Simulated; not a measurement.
# Au2Gd2, PBE: a self-consistent calculation at fixed positions

Program: an electronic-structure code (development build), plane waves with its own PAW datasets. The cell matches entry 1510156 of the Crystallography Open Database, at 0.968 times its volume per atom.

## Input

Lengths are in Å, energies in eV and positions fractional. Keys for the starting density, mixing and convergence are left out.

```yaml
crystal:
  lattice:
    - [3.55406857, 0.0, 3.55406857]
    - [0.0, 3.55406857, 0.0]
    - [3.55406857, 0.0, -3.55406857]
  atoms:
    - { symbol: Au, position: [0.0, 0.0, 0.0] }
    - { symbol: Au, position: [0.5, 0.0, 0.5] }
    - { symbol: Gd, position: [0.0, 0.5, 0.5], spin: 7.0 }
    - { symbol: Gd, position: [0.5, 0.5, 0.0], spin: -7.0 }
kpoints:
  mp_grid: { grid: [4, 5, 4], shift: [0.0, 0.5, 0.0] }
magnetization:
  spin_polarized: true
scf:
  occupations: { method: fermi_dirac }
hamiltonian:
  pseudopotentials: { kind: paw }
  xc: pbe
basis:
  ecutwfc: 420
```

## Result

- Free energy: -44966.3880 eV per cell, -11241.5970 eV per atom (its zero depends on the PAW datasets)
- Energy extrapolated to zero smearing: -44966.3290 eV per cell
- Valence electrons: 74
- k-points at the start of the run: 18
- Spin: collinear
- Total spin moment of the cell: about 0.0 μB

Electrons near each atom are the smooth valence density's integral over a sphere (radii in Å: Au 1.40, Gd 1.40). The spheres may overlap, only waves up to 11 Å⁻¹ are summed, and the values aren't ionic charges. The spin moments are the program's own, from other spheres that don't overlap.

| Atom | Electrons | Spin moment, μB |
|---|---|---|
| Au 1 | 17.94 | 0.00 |
| Au 2 | 17.94 | 0.00 |
| Gd 3 | 15.78 | 6.98 |
| Gd 4 | 15.78 | -6.98 |

Long-wave Fourier components of the smooth valence density, as its integral over the cell times exp(-iG·r), in electrons:

| h k l | d, Å | Re | Im |
|---|---|---|---|
| 1 0 1 | 3.554 | 3.07 | 0.00 |
| 0 1 0 | 3.554 | 3.05 | 0.00 |
| 1 0 -1 | 3.554 | 3.07 | 0.00 |
| 2 0 0 | 2.513 | 37.0 | 0.00 |
| 0 0 2 | 2.513 | 37.0 | 0.00 |
| 1 1 1 | 2.513 | 37.0 | 0.00 |
| 1 1 -1 | 2.513 | 37.0 | 0.00 |
| 1 -1 1 | 2.513 | 37.0 | 0.00 |
| 1 -1 -1 | 2.513 | 37.0 | 0.00 |
| 2 1 0 | 2.052 | 0.80 | 0.00 |
| 2 -1 0 | 2.052 | 0.80 | 0.00 |
| 0 1 2 | 2.052 | 0.80 | 0.00 |
| 0 1 -2 | 2.052 | 0.80 | 0.00 |
| 2 0 2 | 1.777 | 21.8 | 0.00 |

This state isn't known to be the ground state.
